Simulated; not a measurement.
# S4Er2Li2, r2SCAN: a self-consistent calculation at fixed positions

Program: an electronic-structure code (development build), plane waves with its own PAW datasets. The cell is a known structure type with other elements put in, at an estimated volume. It was generated, and needn't be a real material.

## Input

Lengths are in Å, energies in eV and positions fractional. Keys for the starting density, mixing and convergence are left out.

```yaml
crystal:
  lattice:
    - [1.88265705, 1.08695348, 6.41997802]
    - [-1.88265805, 3.26085944, 0.0]
    - [5.64797315, -1.08695348, -6.41997802]
  atoms:
    - { symbol: S, position: [0.02, 0.74, 0.24] }
    - { symbol: S, position: [0.52, 0.74, 0.74] }
    - { symbol: S, position: [0.48, 0.26, 0.26] }
    - { symbol: S, position: [0.98, 0.26, 0.76] }
    - { symbol: Er, position: [0.0, 0.0, 0.0] }
    - { symbol: Er, position: [0.5, 0.0, 0.5] }
    - { symbol: Li, position: [0.0, 0.5, 0.5] }
    - { symbol: Li, position: [0.5, 0.5, 0.0] }
kpoints:
  mp_grid: { grid: [4, 6, 3], shift: [0.0, 0.0, 0.0] }
magnetization:
  spin_polarized: true
scf:
  occupations: { method: methfessel_paxton, width: 0.095 }
hamiltonian:
  pseudopotentials: { kind: paw }
  xc: r2scan
basis:
  ecutwfc: 500
```

## Result

- Free energy: -28248.8039 eV per cell, -3531.1005 eV per atom (its zero depends on the PAW datasets)
- Energy extrapolated to zero smearing: -28248.8039 eV per cell
- Valence electrons: 74
- k-points at the start of the run: 38 (the crystal's symmetry wasn't imposed)
- Spin: collinear
- Total spin moment of the cell: about 0.0 μB

Electrons near each atom are the smooth valence density's integral over a sphere (radii in Å: S 1.32, Er 1.40, Li 1.40). The spheres may overlap, only waves up to 11 Å⁻¹ are summed, and the values aren't ionic charges. The spin moments are the program's own, from other spheres that don't overlap.

| Atom | Electrons | Spin moment, μB |
|---|---|---|
| S 1 | 5.54 | 0.00 |
| S 2 | 5.54 | 0.00 |
| S 3 | 5.54 | 0.00 |
| S 4 | 5.54 | 0.00 |
| Er 5 | 20.03 | -2.95 |
| Er 6 | 20.03 | 2.95 |
| Li 7 | 2.40 | 0.00 |
| Li 8 | 2.40 | 0.00 |

Long-wave Fourier components of the smooth valence density, as its integral over the cell times exp(-iG·r), in electrons:

| h k l | d, Å | Re | Im |
|---|---|---|---|
| 1 0 -1 | 6.420 | 37.9 | 0.00 |
| 0 1 0 | 3.215 | 25.5 | 0.00 |
| 0 1 -2 | 3.215 | 25.5 | 0.00 |
| 1 0 1 | 3.215 | 25.5 | 0.00 |
| 2 0 -2 | 3.210 | 22.6 | 0.00 |
| 1 1 -1 | 3.089 | 21.7 | 0.00 |
| 1 -1 1 | 3.089 | 21.7 | 0.00 |
| 0 0 2 | 3.089 | 21.7 | 0.00 |
| 1 -1 -1 | 2.700 | 38.6 | 0.00 |
| 1 1 -3 | 2.700 | 38.6 | 0.00 |
| 2 0 0 | 2.700 | 38.6 | 0.00 |
| 2 1 -2 | 2.489 | 19.4 | 0.00 |
| 2 -1 0 | 2.489 | 19.4 | 0.00 |
| 1 0 -3 | 2.489 | 19.4 | 0.00 |

This state isn't known to be the ground state. An open f shell has many self-consistent states, and a run often ends in a higher one.
